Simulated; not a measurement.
# SY, a composed functional: a self-consistent calculation at fixed positions

Program: an electronic-structure code (development build), plane waves with its own PAW datasets. The cell is a known structure type with other elements put in, then strained and with its atoms displaced. It was generated, and needn't be a real material.

## Input

Lengths are in Å, energies in eV and positions fractional. Keys for the starting density, mixing and convergence are left out.

```yaml
crystal:
  lattice:
    - [-0.08212, 2.701904, 2.681518]
    - [2.829856, -0.070834, 2.670232]
    - [2.86257, 2.723331, -0.103547]
  atoms:
    - { symbol: S, position: [0.523504, 0.498906, 0.433917] }
    - { symbol: "Y", position: [0.076438, 0.994597, 0.050651] }
kpoints:
  mp_grid: { grid: [6, 6, 6], shift: [0.0, 0.5, 0.0] }
magnetization:
  spin_polarized: false
scf:
  occupations: { method: fermi_dirac }
  lower_state_search: "off"
hamiltonian:
  pseudopotentials: { kind: paw }
  xc: { exchange: rpbe, correlation: pbe }
basis:
  ecutwfc: 420
```

## Result

- Free energy: -4763.7758 eV per cell, -2381.8879 eV per atom (its zero depends on the PAW datasets)
- Energy extrapolated to zero smearing: -4763.7546 eV per cell
- Valence electrons: 17
- k-points at the start of the run: 108
- Spin: not polarised

Electrons near each atom are the smooth valence density's integral over a sphere (radii in Å: S 1.32, Y 1.40). The spheres may overlap, only waves up to 11 Å⁻¹ are summed, and the values aren't ionic charges.

| Atom | Electrons |
|---|---|
| S 1 | 5.62 |
| Y 2 | 9.13 |

Long-wave Fourier components of the smooth valence density, as its integral over the cell times exp(-iG·r), in electrons:

| h k l | d, Å | Re | Im |
|---|---|---|---|
| 0 0 1 | 3.277 | 2.71 | -3.12 |
| 1 0 0 | 3.239 | 2.07 | -2.23 |
| 0 1 0 | 3.227 | 2.67 | 0.18 |
| 1 1 1 | 3.117 | 1.24 | -4.66 |
| 0 1 1 | 2.885 | 7.16 | -0.42 |
| 1 0 1 | 2.747 | 5.44 | -2.76 |
| 1 1 0 | 2.725 | 6.42 | -2.34 |
| 1 0 -1 | 2.023 | 3.63 | -0.94 |
| 1 -1 0 | 2.008 | 3.24 | -1.47 |
| 1 1 2 | 1.971 | 1.89 | -1.93 |
| 0 1 -1 | 1.968 | 3.22 | 0.61 |
| 1 2 1 | 1.941 | 2.69 | -1.59 |
| 2 1 1 | 1.902 | 1.43 | -2.29 |
| 1 -1 -1 | 1.746 | 1.77 | -0.31 |

This state isn't known to be the ground state.
